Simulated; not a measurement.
# Co4Hf4O, r2SCAN: a self-consistent calculation at fixed positions

Program: an electronic-structure code (development build), plane waves with its own PAW datasets. The cell is a crystal's, with a point defect. It was generated, and needn't be a real material.

## Input

Lengths are in Å, energies in eV and positions fractional. Keys for the starting density, mixing and convergence are left out.

```yaml
crystal:
  lattice:
    - [7.008327, 0.039119, -0.12069]
    - [0.023103, 3.952172, 0.000895]
    - [-0.093487, 0.001173, 5.368974]
  atoms:
    - { symbol: Co, position: [0.015608, 0.266289, 0.592966] }
    - { symbol: Co, position: [0.480215, 0.739441, 0.107087] }
    - { symbol: Co, position: [0.546559, 0.24971, 0.879328] }
    - { symbol: Co, position: [0.960576, 0.749058, 0.37129] }
    - { symbol: Hf, position: [0.180144, 0.237861, 0.131597] }
    - { symbol: Hf, position: [0.308953, 0.744897, 0.624575] }
    - { symbol: Hf, position: [0.675779, 0.2524, 0.355364] }
    - { symbol: Hf, position: [0.815426, 0.746653, 0.873359] }
    - { symbol: O, position: [0.249285, 0.756779, 0.20544] }
kpoints:
  mp_grid: { grid: [3, 5, 4], shift: [0.0, 0.5, 0.5] }
magnetization:
  spin_polarized: false
scf:
  occupations: { method: fermi_dirac }
  lower_state_search: "off"
hamiltonian:
  pseudopotentials: { kind: paw }
  xc: r2scan
basis:
  ecutwfc: 500
```

## Result

- Free energy: -84027.9153 eV per cell, -9336.4350 eV per atom (its zero depends on the PAW datasets)
- Energy extrapolated to zero smearing: -84027.7708 eV per cell
- Valence electrons: 178
- k-points at the start of the run: 30
- Spin: not polarised

Electrons near each atom are the smooth valence density's integral over a sphere (radii in Å: Co 1.39, Hf 1.40, O 0.95). The spheres may overlap, only waves up to 11 Å⁻¹ are summed, and the values aren't ionic charges.

| Atom | Electrons |
|---|---|
| Co 1 | 16.87 |
| Co 2 | 17.59 |
| Co 3 | 16.85 |
| Co 4 | 16.94 |
| Hf 5 | 24.08 |
| Hf 6 | 23.78 |
| Hf 7 | 23.87 |
| Hf 8 | 23.80 |
| O 9 | 5.93 |

Long-wave Fourier components of the smooth valence density, as its integral over the cell times exp(-iG·r), in electrons:

| h k l | d, Å | Re | Im |
|---|---|---|---|
| 1 0 0 | 7.005 | 0.59 | -1.19 |
| 0 0 1 | 5.367 | 2.41 | -9.15 |
| 1 0 -1 | 4.333 | -15.8 | 3.28 |
| 1 0 1 | 4.191 | -24.9 | 0.55 |
| 0 1 0 | 3.952 | -2.08 | 4.91 |
| 2 0 0 | 3.502 | -5.33 | -3.63 |
| 1 1 0 | 3.459 | 5.84 | -0.84 |
| 1 -1 0 | 3.425 | -5.37 | -1.82 |
| 0 1 1 | 3.183 | -13.2 | 0.69 |
| 0 1 -1 | 3.181 | 16.8 | 4.29 |
| 2 0 -1 | 2.981 | 23.3 | -6.12 |
| 1 1 -1 | 2.929 | -30.5 | 2.53 |
| 1 -1 -1 | 2.911 | 36.8 | -1.83 |
| 2 0 1 | 2.888 | -27.2 | -3.10 |

This state isn't known to be the ground state.
